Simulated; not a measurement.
# ThPd2Ge2, PBE: a self-consistent calculation at fixed positions

Program: an electronic-structure code (development build), plane waves with its own PAW datasets. The cell is strained, with displaced atoms. It was generated, and needn't be a real material.

## Input

Lengths are in Å, energies in eV and positions fractional. Keys for the starting density, mixing and convergence are left out.

```yaml
crystal:
  lattice:
    - [-0.010363, 4.320794, 0.068794]
    - [4.354455, -0.010363, -0.110317]
    - [2.301807, 2.074297, -4.86531]
  atoms:
    - { symbol: Th, position: [0.989228, 0.019526, 0.994765] }
    - { symbol: Pd, position: [0.764657, 0.218625, 0.505154] }
    - { symbol: Pd, position: [0.277184, 0.741007, 0.489586] }
    - { symbol: Ge, position: [0.397329, 0.378683, 0.233408] }
    - { symbol: Ge, position: [0.638532, 0.644104, 0.741696] }
kpoints:
  mp_grid: { grid: [5, 5, 4], shift: [0.0, 0.5, 0.0] }
magnetization:
  spin_polarized: false
scf:
  occupations: { method: fermi_dirac }
  lower_state_search: "off"
hamiltonian:
  pseudopotentials: { kind: paw }
  xc: pbe
basis:
  ecutwfc: 420
```

## Result

- Free energy: -35772.7959 eV per cell, -7154.5592 eV per atom (its zero depends on the PAW datasets)
- Energy extrapolated to zero smearing: -35772.7650 eV per cell
- Valence electrons: 76
- k-points at the start of the run: 51
- Spin: not polarised

Electrons near each atom are the smooth valence density's integral over a sphere (radii in Å: Th 1.40, Pd 1.40, Ge 1.40). The spheres may overlap, only waves up to 11 Å⁻¹ are summed, and the values aren't ionic charges.

| Atom | Electrons |
|---|---|
| Th 1 | 8.50 |
| Pd 2 | 17.64 |
| Pd 3 | 17.60 |
| Ge 4 | 13.34 |
| Ge 5 | 13.52 |

Long-wave Fourier components of the smooth valence density, as its integral over the cell times exp(-iG·r), in electrons:

| h k l | d, Å | Re | Im |
|---|---|---|---|
| 0 0 1 | 4.838 | -22.0 | -0.20 |
| 0 1 1 | 4.047 | -11.4 | -0.77 |
| 1 0 0 | 3.992 | -11.1 | 2.39 |
| 1 0 1 | 3.897 | -10.0 | 1.18 |
| 0 1 0 | 3.893 | -7.04 | 0.57 |
| 1 -1 0 | 3.070 | 0.41 | 6.06 |
| 1 1 1 | 3.060 | -0.34 | -2.45 |
| 1 -1 -1 | 2.665 | 24.9 | -5.50 |
| 0 1 2 | 2.658 | 13.6 | 0.71 |
| 1 0 -1 | 2.625 | 16.2 | -2.43 |
| 1 1 2 | 2.602 | 24.5 | 0.59 |
| 1 1 0 | 2.570 | 22.4 | -0.15 |
| 1 0 2 | 2.545 | 15.7 | 0.74 |
| 0 1 -1 | 2.529 | 12.4 | -2.51 |

This state isn't known to be the ground state.
